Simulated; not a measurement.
# RbZn4As3, r2SCAN: a self-consistent calculation at fixed positions

Program: an electronic-structure code (development build), plane waves with its own PAW datasets. The cell is a known structure type with other elements put in, at an estimated volume, with no exact symmetry. It was generated, and needn't be a real material.

## Input

Lengths are in Å, energies in eV and positions fractional. Keys for the starting density, mixing and convergence are left out.

```yaml
crystal:
  lattice:
    - [4.16156415, 0.02086066, -0.00676613]
    - [0.02086066, 4.24158728, -0.04662789]
    - [-0.01679699, -0.11574831, 10.05482987]
  atoms:
    - { symbol: Rb, position: [0.991107, 0.994713, 0.498736] }
    - { symbol: Zn, position: [0.066048, 0.427053, 0.170973] }
    - { symbol: Zn, position: [0.487775, 0.988027, 0.16025] }
    - { symbol: Zn, position: [0.983393, 0.475369, 0.825589] }
    - { symbol: Zn, position: [0.515476, 0.026315, 0.825786] }
    - { symbol: As, position: [0.472637, 0.477777, 0.313523] }
    - { symbol: As, position: [0.548195, 0.496402, 0.7089] }
    - { symbol: As, position: [0.035502, 0.962188, 0.984641] }
kpoints:
  mp_grid: { grid: [4, 4, 2], shift: [0.0, 0.5, 0.0] }
magnetization:
  spin_polarized: false
scf:
  occupations: { method: fermi_dirac }
  lower_state_search: "off"
hamiltonian:
  pseudopotentials: { kind: paw }
  xc: r2scan
basis:
  ecutwfc: 500
```

## Result

- Free energy: -31176.2898 eV per cell, -3897.0362 eV per atom (its zero depends on the PAW datasets)
- Energy extrapolated to zero smearing: -31176.2888 eV per cell
- Valence electrons: 102
- k-points at the start of the run: 16
- Spin: not polarised

Electrons near each atom are the smooth valence density's integral over a sphere (radii in Å: Rb 1.40, Zn 1.40, As 1.40). The spheres may overlap, only waves up to 11 Å⁻¹ are summed, and the values aren't ionic charges.

| Atom | Electrons |
|---|---|
| Rb 1 | 7.46 |
| Zn 2 | 11.31 |
| Zn 3 | 11.15 |
| Zn 4 | 11.46 |
| Zn 5 | 11.35 |
| As 6 | 14.20 |
| As 7 | 14.43 |
| As 8 | 14.19 |

Long-wave Fourier components of the smooth valence density, as its integral over the cell times exp(-iG·r), in electrons:

| h k l | d, Å | Re | Im |
|---|---|---|---|
| 0 0 1 | 10.053 | 19.0 | 2.59 |
| 0 0 2 | 5.027 | -23.1 | 4.27 |
| 0 1 0 | 4.241 | -5.72 | -5.68 |
| 1 0 0 | 4.161 | -6.85 | -3.51 |
| 0 1 -1 | 3.939 | 16.4 | 0.42 |
| 0 1 1 | 3.876 | 12.5 | 0.10 |
| 1 0 -1 | 3.849 | 22.9 | -5.55 |
| 1 0 1 | 3.841 | 1.62 | -3.11 |
| 0 0 3 | 3.351 | -12.0 | -3.66 |
| 0 1 -2 | 3.278 | 32.0 | 8.90 |
| 1 0 -2 | 3.210 | 31.7 | -3.10 |
| 0 1 2 | 3.206 | 31.7 | 5.74 |
| 1 0 2 | 3.200 | 28.2 | -1.56 |
| 1 1 0 | 2.985 | 0.61 | -0.82 |

This state isn't known to be the ground state.
